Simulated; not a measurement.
# K4HgP2, PBE: a self-consistent calculation at fixed positions

Program: an electronic-structure code (development build), plane waves with its own PAW datasets. The cell is strained, with displaced atoms. It was generated, and needn't be a real material.

## Input

Lengths are in Å, energies in eV and positions fractional. Keys for the starting density, mixing and convergence are left out.

```yaml
crystal:
  lattice:
    - [2.800765, 4.889273, -0.074847]
    - [-2.773444, 4.873499, -0.0443]
    - [-0.057544, -3.363331, 8.94144]
  atoms:
    - { symbol: K, position: [0.378269, 0.38973, 0.169006] }
    - { symbol: K, position: [0.603045, 0.599221, 0.827091] }
    - { symbol: Hg, position: [0.964577, 0.009155, 0.006808] }
    - { symbol: P, position: [0.082479, 0.101716, 0.268388] }
    - { symbol: P, position: [0.909286, 0.924443, 0.736778] }
    - { symbol: K, position: [0.207251, 0.219415, 0.622904] }
    - { symbol: K, position: [0.788084, 0.801383, 0.386726] }
kpoints:
  mp_grid: { grid: [4, 4, 2], shift: [0.5, 0.5, 0.0] }
magnetization:
  spin_polarized: false
scf:
  occupations: { method: fermi_dirac }
  lower_state_search: "off"
hamiltonian:
  pseudopotentials: { kind: paw }
  xc: pbe
basis:
  ecutwfc: 420
```

## Result

- Free energy: -21478.5790 eV per cell, -3068.3684 eV per atom (its zero depends on the PAW datasets)
- Energy extrapolated to zero smearing: -21478.5786 eV per cell
- Valence electrons: 66
- k-points at the start of the run: 16
- Spin: not polarised

Electrons near each atom are the smooth valence density's integral over a sphere (radii in Å: K 1.40, Hg 1.40, P 1.39). The spheres may overlap, only waves up to 11 Å⁻¹ are summed, and the values aren't ionic charges.

| Atom | Electrons |
|---|---|
| K 1 | 7.84 |
| K 2 | 7.85 |
| Hg 3 | 18.77 |
| P 4 | 4.47 |
| P 5 | 4.41 |
| K 6 | 7.85 |
| K 7 | 7.85 |

Long-wave Fourier components of the smooth valence density, as its integral over the cell times exp(-iG·r), in electrons:

| h k l | d, Å | Re | Im |
|---|---|---|---|
| 0 0 1 | 8.899 | 13.6 | -0.32 |
| 1 1 -1 | 4.822 | 16.1 | 2.23 |
| 1 0 0 | 4.755 | 15.2 | 3.24 |
| 0 1 0 | 4.750 | 15.1 | -2.03 |
| 1 0 -1 | 4.592 | 10.1 | 3.96 |
| 1 1 0 | 4.548 | 10.0 | 3.29 |
| 0 1 -1 | 4.545 | 10.0 | -0.01 |
| 0 0 2 | 4.450 | 2.83 | -1.38 |
| 1 1 -2 | 3.986 | 4.41 | 3.06 |
| 0 1 1 | 3.907 | 5.73 | -2.21 |
| 1 0 1 | 3.885 | 5.46 | 1.71 |
| 1 0 -2 | 3.630 | 31.5 | 5.31 |
| 0 1 -2 | 3.586 | 31.9 | 0.68 |
| 1 1 1 | 3.559 | 31.6 | 2.32 |

This state isn't known to be the ground state.
